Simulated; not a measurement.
# Si2I6, r2SCAN: a self-consistent calculation at fixed positions

Program: an electronic-structure code (development build), plane waves with its own PAW datasets. The cell is a known structure type with other elements put in, then strained and with its atoms displaced. It was generated, and needn't be a real material.

## Input

Lengths are in Å, energies in eV and positions fractional. Keys for the starting density, mixing and convergence are left out.

```yaml
crystal:
  lattice:
    - [3.542022, 6.326286, 0.021085]
    - [-3.727101, 6.433142, -0.037681]
    - [0.060991, -0.009944, 7.614236]
  atoms:
    - { symbol: Si, position: [0.649586, 0.71807, 0.2592] }
    - { symbol: Si, position: [0.367743, 0.356907, 0.742813] }
    - { symbol: I, position: [0.360235, 0.957025, 0.260733] }
    - { symbol: I, position: [0.037248, 0.337286, 0.764072] }
    - { symbol: I, position: [0.693522, 0.394124, 0.285832] }
    - { symbol: I, position: [0.608041, 0.06032, 0.736411] }
    - { symbol: I, position: [0.975851, 0.692272, 0.247354] }
    - { symbol: I, position: [0.302391, 0.677307, 0.750627] }
kpoints:
  mp_grid: { grid: [3, 3, 3], shift: [0.0, 0.0, 0.0] }
magnetization:
  spin_polarized: false
scf:
  occupations: { method: fermi_dirac, width: 0.0249 }
  lower_state_search: "off"
hamiltonian:
  pseudopotentials: { kind: paw }
  xc: r2scan
total_charge: 1
basis:
  ecutwfc: 500
```

## Result

- Free energy: -46444.9152 eV per cell, -5805.6144 eV per atom (its zero depends on the PAW datasets)
- Energy extrapolated to zero smearing: -46444.9029 eV per cell
- Valence electrons: 109
- k-points at the start of the run: 14
- Spin: not polarised

Electrons near each atom are the smooth valence density's integral over a sphere (radii in Å: Si 1.40, I 1.40). The spheres may overlap, only waves up to 11 Å⁻¹ are summed, and the values aren't ionic charges.

| Atom | Electrons |
|---|---|
| Si 1 | 4.56 |
| Si 2 | 4.29 |
| I 3 | 15.45 |
| I 4 | 15.08 |
| I 5 | 15.17 |
| I 6 | 15.39 |
| I 7 | 15.16 |
| I 8 | 15.21 |

Long-wave Fourier components of the smooth valence density, as its integral over the cell times exp(-iG·r), in electrons:

| h k l | d, Å | Re | Im |
|---|---|---|---|
| 0 0 1 | 7.614 | -4.44 | 0.35 |
| 0 1 0 | 6.394 | -5.74 | 4.32 |
| 1 1 0 | 6.378 | -6.25 | -3.41 |
| 1 0 0 | 6.236 | -5.30 | -3.17 |
| 0 1 -1 | 4.934 | -17.0 | 0.52 |
| 1 1 -1 | 4.894 | 12.9 | 1.38 |
| 1 1 1 | 4.884 | -17.8 | 0.15 |
| 0 1 1 | 4.860 | 16.5 | 1.95 |
| 1 0 1 | 4.854 | 19.3 | -5.22 |
| 1 0 -1 | 4.795 | -11.1 | -1.13 |
| 0 0 2 | 3.807 | -73.5 | 6.63 |
| 1 2 0 | 3.717 | -29.2 | 9.50 |
| 1 -1 0 | 3.633 | -35.5 | -5.81 |
| 2 1 0 | 3.624 | -21.4 | 1.11 |

This state isn't known to be the ground state.
